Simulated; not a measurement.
# Se4I4As4, r2SCAN: a self-consistent calculation at fixed positions

Program: an electronic-structure code (development build), plane waves with its own PAW datasets. The cell is a slab in vacuum. It was generated, and needn't be a real material.

## Input

Lengths are in Å, energies in eV and positions fractional. Keys for the starting density, mixing and convergence are left out.

```yaml
crystal:
  lattice:
    - [9.087169, 0.0, 0.0]
    - [-0.061179, 4.306467, 0.0]
    - [0.0, 0.0, 25.58537877]
  atoms:
    - { symbol: Se, position: [0.064387, 0.003809, 0.47979348] }
    - { symbol: Se, position: [0.352769, 0.577031, 0.52240355] }
    - { symbol: Se, position: [0.893721, 0.930285, 0.332221] }
    - { symbol: Se, position: [0.531218, 0.464643, 0.66777901] }
    - { symbol: I, position: [0.258422, 0.51104, 0.37029315] }
    - { symbol: I, position: [0.140095, 0.955552, 0.640298] }
    - { symbol: I, position: [0.673963, 0.548529, 0.43819644] }
    - { symbol: I, position: [0.72619, 0.00675, 0.56573828] }
    - { symbol: As, position: [0.338271, 0.142133, 0.4647568] }
    - { symbol: As, position: [0.076082, 0.607277, 0.54553934] }
    - { symbol: As, position: [0.620083, 0.89396, 0.34119918] }
    - { symbol: As, position: [0.785251, 0.400229, 0.64440563] }
kpoints:
  mp_grid: { grid: [2, 4, 1], shift: [0.5, 0.0, 0.0] }
magnetization:
  spin_polarized: false
scf:
  occupations: { method: fermi_dirac }
  lower_state_search: "off"
hamiltonian:
  pseudopotentials: { kind: paw }
  xc: r2scan
efield:
  axis: 3
  dipole_correction: true
basis:
  ecutwfc: 500
```

## Result

- Free energy: -71480.4609 eV per cell, -5956.7051 eV per atom (its zero depends on the PAW datasets)
- Energy extrapolated to zero smearing: -71480.4204 eV per cell
- Valence electrons: 192
- k-points at the start of the run: 4
- Spin: not polarised

Electrons near each atom are the smooth valence density's integral over a sphere (radii in Å: Se 1.40, I 1.40, As 1.40). The spheres may overlap, only waves up to 11 Å⁻¹ are summed, and the values aren't ionic charges.

| Atom | Electrons |
|---|---|
| Se 1 | 14.92 |
| Se 2 | 14.95 |
| Se 3 | 14.69 |
| Se 4 | 14.77 |
| I 5 | 15.00 |
| I 6 | 15.01 |
| I 7 | 14.99 |
| I 8 | 15.03 |
| As 9 | 13.73 |
| As 10 | 13.73 |
| As 11 | 13.52 |
| As 12 | 13.67 |

Long-wave Fourier components of the smooth valence density, as the integral over the cell of the density times exp(-iG·r), in electrons:

| h k l | d, Å | Re | Im |
|---|---|---|---|
| 0 0 1 | 25.585 | -147 | 1.49 |
| 0 0 2 | 12.793 | 48.7 | -3.18 |
| 1 0 0 | 9.086 | -0.60 | 0.86 |
| 1 0 1 | 8.562 | -1.37 | 7.18 |
| 1 0 -1 | 8.562 | -1.38 | 7.41 |
| 0 0 3 | 8.528 | 23.6 | 3.93 |
| 1 0 2 | 7.408 | 8.85 | -30.0 |
| 1 0 -2 | 7.408 | 0.75 | -16.0 |
| 0 0 4 | 6.396 | -25.3 | -2.31 |
| 1 0 3 | 6.218 | -14.8 | 47.1 |
| 1 0 -3 | 6.218 | 4.30 | 12.7 |
| 1 0 4 | 5.230 | 11.4 | -41.4 |
| 1 0 -4 | 5.230 | -7.41 | -3.27 |
| 0 0 5 | 5.117 | -20.4 | -1.24 |

This state isn't known to be the ground state.
